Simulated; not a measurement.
# Ga2NdNi2, a composed functional: a self-consistent calculation at fixed positions

Program: an electronic-structure code (development build), plane waves with its own PAW datasets. The cell is a known structure type with other elements put in, then strained and with its atoms displaced. It was generated, and needn't be a real material.

## Input

Lengths are in Å, energies in eV and positions fractional. Keys for the starting density, mixing and convergence are left out.

```yaml
crystal:
  lattice:
    - [-0.056134, 4.188201, 0.024678]
    - [4.340775, -0.056134, -0.054094]
    - [2.204374, 2.037725, -4.872655]
  atoms:
    - { symbol: Ga, position: [0.390387, 0.447602, 0.222669] }
    - { symbol: Ga, position: [0.636858, 0.602233, 0.753245] }
    - { symbol: Nd, position: [0.056988, 0.011734, 0.009369] }
    - { symbol: Ni, position: [0.683167, 0.211717, 0.50048] }
    - { symbol: Ni, position: [0.287191, 0.72356, 0.49731] }
kpoints:
  mp_grid: { grid: [5, 5, 4], shift: [0.0, 0.5, 0.0] }
magnetization:
  spin_polarized: false
scf:
  occupations: { method: fermi_dirac }
  lower_state_search: standard
hamiltonian:
  pseudopotentials: { kind: paw }
  xc: { exchange: r2scan, correlation: pbe }
basis:
  ecutwfc: 500
```

## Result

- Free energy: -26611.5120 eV per cell, -5322.3024 eV per atom (its zero depends on the PAW datasets)
- Energy extrapolated to zero smearing: -26611.2928 eV per cell
- Valence electrons: 76
- k-points at the start of the run: 51
- Spin: not polarised

Electrons near each atom are the smooth valence density's integral over a sphere (radii in Å: Ga 1.40, Nd 1.40, Ni 1.38). The spheres may overlap, only waves up to 11 Å⁻¹ are summed, and the values aren't ionic charges.

| Atom | Electrons |
|---|---|
| Ga 1 | 12.43 |
| Ga 2 | 12.38 |
| Nd 3 | 11.50 |
| Ni 4 | 17.61 |
| Ni 5 | 17.68 |

Long-wave Fourier components of the smooth valence density, as its integral over the cell times exp(-iG·r), in electrons:

| h k l | d, Å | Re | Im |
|---|---|---|---|
| 0 0 1 | 4.857 | -20.0 | -0.66 |
| 0 1 1 | 3.999 | -3.55 | -0.41 |
| 0 1 0 | 3.925 | -8.41 | 2.44 |
| 1 0 0 | 3.861 | -16.4 | -2.67 |
| 1 0 1 | 3.829 | 1.40 | -2.36 |
| 1 -1 0 | 3.053 | -2.30 | 2.31 |
| 1 1 1 | 2.974 | -1.20 | -13.6 |
| 0 1 2 | 2.627 | 18.8 | -1.04 |
| 1 -1 -1 | 2.615 | 26.0 | -4.03 |
| 1 0 -1 | 2.575 | 23.5 | -2.52 |
| 0 1 -1 | 2.564 | 10.1 | -1.78 |
| 1 -1 1 | 2.555 | 34.9 | -3.30 |
| 1 0 2 | 2.547 | 6.38 | -2.60 |
| 1 1 2 | 2.547 | 24.8 | 4.70 |

This state isn't known to be the ground state.
